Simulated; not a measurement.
# Ho2Al6, PBE +U: a self-consistent calculation at fixed positions

Program: an electronic-structure code (development build), plane waves with its own PAW datasets. The cell is a known structure type with other elements put in, at an estimated volume. It was generated, and needn't be a real material.

## Input

Lengths are in Å, energies in eV and positions fractional. Keys for the starting density, mixing and convergence are left out.

```yaml
crystal:
  lattice:
    - [3.55004263, 3.55004263, 7.10008526]
    - [-3.55004263, 3.55004263, 0.0]
    - [3.55004263, 3.55004263, 0.0]
  atoms:
    - { symbol: Ho, position: [0.0, 0.0, 0.0], spin: 4.0 }
    - { symbol: Ho, position: [0.5, 0.5, 0.0], spin: 4.0 }
    - { symbol: Al, position: [0.0, 0.5, 0.5], spin: 0.0 }
    - { symbol: Al, position: [0.5, 0.0, 0.5], spin: 0.0 }
    - { symbol: Al, position: [0.25, 0.0, 0.25], spin: 0.0 }
    - { symbol: Al, position: [0.75, 0.5, 0.25], spin: 0.0 }
    - { symbol: Al, position: [0.25, 0.5, 0.75], spin: 0.0 }
    - { symbol: Al, position: [0.75, 0.0, 0.75], spin: 0.0 }
kpoints:
  mp_grid: { grid: [3, 4, 5], shift: [0.5, 0.0, 0.5] }
magnetization:
  spin_polarized: true
scf:
  occupations: { method: fermi_dirac }
hamiltonian:
  pseudopotentials: { kind: paw }
  xc: pbe
  hubbard:
    projectors: all-electron-ortho-atomic
    sites: [{ species: Ho, l: f, u_eff: 2.62 }]
basis:
  ecutwfc: 420
```

## Result

- Free energy: -25863.5280 eV per cell, -3232.9410 eV per atom (its zero depends on the PAW datasets)
- Energy extrapolated to zero smearing: -25863.4045 eV per cell
- Valence electrons: 60
- k-points at the start of the run: 31 (the crystal's symmetry wasn't imposed)
- Spin: collinear
- Total spin moment of the cell: about 7.0 μB

Electrons near each atom are the smooth valence density's integral over a sphere (radii in Å: Ho 1.40, Al 1.40). The spheres may overlap, only waves up to 11 Å⁻¹ are summed, and the values aren't ionic charges. The spin moments are the program's own, from other spheres that don't overlap.

| Atom | Electrons | Spin moment, μB |
|---|---|---|
| Ho 1 | 18.95 | 3.46 |
| Ho 2 | 18.95 | 3.46 |
| Al 3 | 1.80 | 0.00 |
| Al 4 | 1.80 | 0.00 |
| Al 5 | 1.91 | 0.00 |
| Al 6 | 1.91 | 0.00 |
| Al 7 | 1.91 | 0.00 |
| Al 8 | 1.91 | 0.00 |

Long-wave Fourier components of the smooth valence density, as its integral over the cell times exp(-iG·r), in electrons:

| h k l | d, Å | Re | Im |
|---|---|---|---|
| 1 1 0 | 4.099 | 29.7 | 0.00 |
| 1 -1 0 | 4.099 | 29.7 | 0.00 |
| 0 0 1 | 4.099 | 29.8 | 0.00 |
| 2 0 1 | 4.099 | 29.8 | 0.00 |
| 1 1 1 | 3.550 | 28.1 | 0.00 |
| 2 0 0 | 3.550 | 28.2 | 0.00 |
| 1 -1 1 | 3.550 | 28.1 | 0.00 |
| 0 2 0 | 2.510 | 24.3 | 0.00 |
| 1 1 -1 | 2.510 | 24.2 | 0.00 |
| 1 -1 -1 | 2.510 | 24.2 | 0.00 |
| 3 1 1 | 2.510 | 24.2 | 0.00 |
| 3 -1 1 | 2.510 | 24.2 | 0.00 |
| 2 0 2 | 2.510 | 24.2 | 0.00 |
| 0 2 1 | 2.141 | 20.6 | 0.00 |

This state isn't known to be the ground state. An open f shell has many self-consistent states, and a run often ends in a higher one.
